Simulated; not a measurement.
# MnF3K, PBE with spin-orbit coupling: a self-consistent calculation at fixed positions

Program: an electronic-structure code (development build), plane waves with its own PAW datasets. The cell is strained, with displaced atoms. It was generated, and needn't be a real material.

## Input

Lengths are in Å, energies in eV and positions fractional. Keys for the starting density, mixing and convergence are left out.

```yaml
crystal:
  lattice:
    - [4.219658, -0.030062, 0.002609]
    - [-0.030062, 4.173881, 0.055715]
    - [0.002609, 0.055715, 4.259472]
  atoms:
    - { symbol: Mn, position: [0.494648, 0.504384, 0.492324], spin: 4.5, spin_axis: [0.99997, -0.00712, 0.00062] }
    - { symbol: F, position: [0.003255, 0.481784, 0.507758] }
    - { symbol: F, position: [0.516709, 0.024378, 0.506096] }
    - { symbol: F, position: [0.508921, 0.523639, 0.999554] }
    - { symbol: K, position: [0.993976, 0.987352, 0.001243] }
kpoints:
  mp_grid: { grid: [4, 4, 4], shift: [0.5, 0.5, 0.5] }
magnetization:
  noncollinear: true
  spin_orbit: true
scf:
  occupations: { method: fermi_dirac }
hamiltonian:
  pseudopotentials: { kind: paw_fr }
  xc: pbe
basis:
  ecutwfc: 420
```

## Result

- Free energy: -7866.2739 eV per cell, -1573.2548 eV per atom (its zero depends on the PAW datasets)
- Energy extrapolated to zero smearing: -7866.2738 eV per cell
- Valence electrons: 45
- k-points at the start of the run: 64
- Spin: spinor wavefunctions
- Total spin moment of the cell: about (5.0, 0.0, 0.0) μB

Electrons near each atom are the smooth valence density's integral over a sphere (radii in Å: Mn 1.40, F 0.96, K 1.40). The spheres may overlap, only waves up to 11 Å⁻¹ are summed, and the values aren't ionic charges. The spin moments are the program's own, under a smooth weight round each atom that overlaps its neighbours', so an atom can show some of a neighbour's spin and they needn't add up to the total.

| Atom | Electrons | Spin moment (x, y, z), μB |
|---|---|---|
| Mn 1 | 14.21 | 4.29, -0.03, 0.00 |
| F 2 | 6.71 | 0.32, 0.00, 0.00 |
| F 3 | 6.72 | 0.35, 0.00, 0.00 |
| F 4 | 6.71 | 0.30, 0.00, 0.00 |
| K 5 | 7.81 | 0.00, 0.00, 0.00 |

Long-wave Fourier components of the smooth valence density, as its integral over the cell times exp(-iG·r), in electrons:

| h k l | d, Å | Re | Im |
|---|---|---|---|
| 0 0 1 | 4.258 | -11.9 | -0.06 |
| 1 0 0 | 4.219 | -11.8 | 0.73 |
| 0 1 0 | 4.173 | -11.8 | 0.09 |
| 0 1 1 | 3.021 | 10.0 | 2.82 |
| 1 0 1 | 2.999 | 9.77 | 0.89 |
| 1 0 -1 | 2.995 | 9.82 | -0.12 |
| 1 -1 0 | 2.988 | 9.83 | 1.41 |
| 1 1 0 | 2.946 | 9.77 | 0.42 |
| 0 1 -1 | 2.942 | 9.68 | 2.00 |
| 1 -1 -1 | 2.467 | 9.50 | 0.18 |
| 1 1 1 | 2.445 | 9.14 | -2.22 |
| 1 -1 1 | 2.426 | 9.33 | -1.56 |
| 1 1 -1 | 2.401 | 8.98 | -0.47 |
| 0 0 2 | 2.129 | 24.1 | 0.02 |

This state isn't known to be the ground state.
